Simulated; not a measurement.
# K4F10Sb2, PBE: a self-consistent calculation at fixed positions

Program: an electronic-structure code (development build), plane waves with its own PAW datasets. The cell matches entry 1535836 of the Crystallography Open Database, at 1.036 times its volume per atom.

## Input

Lengths are in Å, energies in eV and positions fractional. Keys for the starting density, mixing and convergence are left out.

```yaml
crystal:
  lattice:
    - [6.339341, 0.0, 0.0]
    - [3.16967, -6.930871, 0.0]
    - [0.0, 0.0, -6.588299]
  atoms:
    - { symbol: K, position: [0.7521, 0.4958, 0.75] }
    - { symbol: K, position: [0.2479, 0.5042, 0.25] }
    - { symbol: F, position: [0.3521, 0.7626, 0.9659] }
    - { symbol: F, position: [0.6479, 0.2374, 0.4659] }
    - { symbol: F, position: [0.1147, 0.2374, 0.0341] }
    - { symbol: F, position: [0.8853, 0.7626, 0.5341] }
    - { symbol: F, position: [0.6479, 0.2374, 0.0341] }
    - { symbol: F, position: [0.3521, 0.7626, 0.5341] }
    - { symbol: F, position: [0.8853, 0.7626, 0.9659] }
    - { symbol: F, position: [0.1147, 0.2374, 0.4659] }
    - { symbol: F, position: [0.2302, 0.5396, 0.75] }
    - { symbol: F, position: [0.7698, 0.4604, 0.25] }
    - { symbol: K, position: [0.5702, 0.8596, 0.25] }
    - { symbol: K, position: [0.4298, 0.1404, 0.75] }
    - { symbol: Sb, position: [0.0896, 0.8208, 0.75] }
    - { symbol: Sb, position: [0.9104, 0.1792, 0.25] }
kpoints:
  mp_grid: { grid: [3, 3, 3], shift: [0.0, 0.0, 0.5] }
magnetization:
  spin_polarized: false
scf:
  occupations: { method: fermi_dirac }
  lower_state_search: "off"
hamiltonian:
  pseudopotentials: { kind: paw }
  xc: pbe
basis:
  ecutwfc: 420
```

## Result

- Free energy: -27217.8870 eV per cell, -1701.1179 eV per atom (its zero depends on the PAW datasets)
- Energy extrapolated to zero smearing: -27217.8870 eV per cell
- Valence electrons: 136
- k-points at the start of the run: 8
- Spin: not polarised

Electrons near each atom are the smooth valence density's integral over a sphere (radii in Å: K 1.40, F 0.96, Sb 1.40). The spheres may overlap, only waves up to 11 Å⁻¹ are summed, and the values aren't ionic charges.

| Atom | Electrons |
|---|---|
| K 1 | 7.79 |
| K 2 | 7.79 |
| F 3 | 6.71 |
| F 4 | 6.71 |
| F 5 | 6.71 |
| F 6 | 6.71 |
| F 7 | 6.71 |
| F 8 | 6.71 |
| F 9 | 6.71 |
| F 10 | 6.71 |
| F 11 | 6.74 |
| F 12 | 6.74 |
| K 13 | 7.84 |
| K 14 | 7.84 |
| Sb 15 | 13.29 |
| Sb 16 | 13.29 |

Long-wave Fourier components of the smooth valence density, as its integral over the cell times exp(-iG·r), in electrons:

| h k l | d, Å | Re | Im |
|---|---|---|---|
| 0 1 0 | 6.931 | -3.21 | 0.00 |
| 1 0 0 | 5.765 | 13.6 | 0.00 |
| 1 1 0 | 5.765 | 13.6 | 0.00 |
| 0 1 1 | 4.775 | -23.9 | 0.00 |
| 0 1 -1 | 4.775 | 23.9 | 0.00 |
| 1 1 1 | 4.339 | -17.5 | 0.00 |
| 1 1 -1 | 4.339 | 17.5 | 0.00 |
| 1 0 1 | 4.339 | 17.5 | 0.00 |
| 1 0 -1 | 4.339 | -17.5 | 0.00 |
| 1 2 0 | 3.734 | -12.9 | 0.00 |
| 1 -1 0 | 3.734 | -12.9 | 0.00 |
| 0 2 0 | 3.465 | -38.9 | 0.00 |
| 0 0 2 | 3.294 | -10.1 | 0.00 |
| 1 2 1 | 3.248 | -29.9 | 0.00 |

This state isn't known to be the ground state.
